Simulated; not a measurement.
# Mn2ZnGeS4, a composed functional: a self-consistent calculation at fixed positions

Program: an electronic-structure code (development build), plane waves with its own PAW datasets. The cell is a known structure type with other elements put in, at an estimated volume. It was generated, and needn't be a real material.

## Input

Lengths are in Å, energies in eV and positions fractional. Keys for the starting density, mixing and convergence are left out.

```yaml
crystal:
  lattice:
    - [0.0, 5.339573, 0.0]
    - [5.339573, 0.0, 0.0]
    - [2.669786, 2.669786, -5.330336]
  atoms:
    - { symbol: Mn, position: [0.0, 0.0, 0.0] }
    - { symbol: Mn, position: [0.75, 0.25, 0.5] }
    - { symbol: Zn, position: [0.25, 0.75, 0.5] }
    - { symbol: Ge, position: [0.5, 0.5, 0.0] }
    - { symbol: S, position: [0.37161, 0.88441, 0.74358] }
    - { symbol: S, position: [0.11559, 0.11519, 0.25642] }
    - { symbol: S, position: [0.88481, 0.37201, 0.74358] }
    - { symbol: S, position: [0.62799, 0.62839, 0.25642] }
kpoints:
  mp_grid: { grid: [2, 2, 2], shift: [0, 0, 0] }
magnetization:
  spin_polarized: false
scf:
  occupations: { method: fermi_dirac }
hamiltonian:
  pseudopotentials: { kind: paw }
  xc:
    exchange: pbe
    correlation: pbe
    exx: { coeff: 0.236, omega: 0.1 }
basis:
  ecutwfc: 420
```

## Result

The hybrid ran on the mesh above. Its free energy and density were then corrected to a 4×4×4 mesh, by adding the change that a PBE run showed between the two meshes.

- Free energy: -19019.2245 eV per cell, -2377.4031 eV per atom (its zero depends on the PAW datasets)
- Valence electrons: 80
- k-points at the start of the run: 4
- Spin: not polarised

Electrons near each atom are the smooth valence density's integral over a sphere (radii in Å: Mn 1.40, Zn 1.40, Ge 1.40, S 1.32). The spheres may overlap, only waves up to 11 Å⁻¹ are summed, and the values aren't ionic charges.

| Atom | Electrons |
|---|---|
| Mn 1 | 14.67 |
| Mn 2 | 14.66 |
| Zn 3 | 11.62 |
| Ge 4 | 12.98 |
| S 5 | 5.52 |
| S 6 | 5.52 |
| S 7 | 5.52 |
| S 8 | 5.52 |

Long-wave Fourier components of the smooth valence density, as its integral over the cell times exp(-iG·r), in electrons:

| h k l | d, Å | Re | Im |
|---|---|---|---|
| 0 0 1 | 5.330 | 0.84 | 0.00 |
| 0 1 1 | 4.774 | 1.59 | 2.59 |
| 1 0 1 | 4.774 | 1.59 | -2.59 |
| 0 1 0 | 4.774 | 1.59 | -2.59 |
| 1 0 0 | 4.774 | 1.59 | 2.59 |
| 1 1 1 | 3.776 | 1.37 | 0.00 |
| 1 -1 0 | 3.776 | 1.37 | 0.00 |
| 1 1 0 | 3.081 | 39.4 | -10.9 |
| 1 1 2 | 3.081 | 39.4 | 10.9 |
| 1 -1 1 | 3.081 | 39.4 | -10.9 |
| 1 -1 -1 | 3.081 | 39.4 | 10.9 |
| 0 1 2 | 2.958 | 0.51 | -1.96 |
| 1 0 2 | 2.958 | 0.51 | 1.96 |
| 0 1 -1 | 2.958 | 0.51 | 1.96 |

This state isn't known to be the ground state.
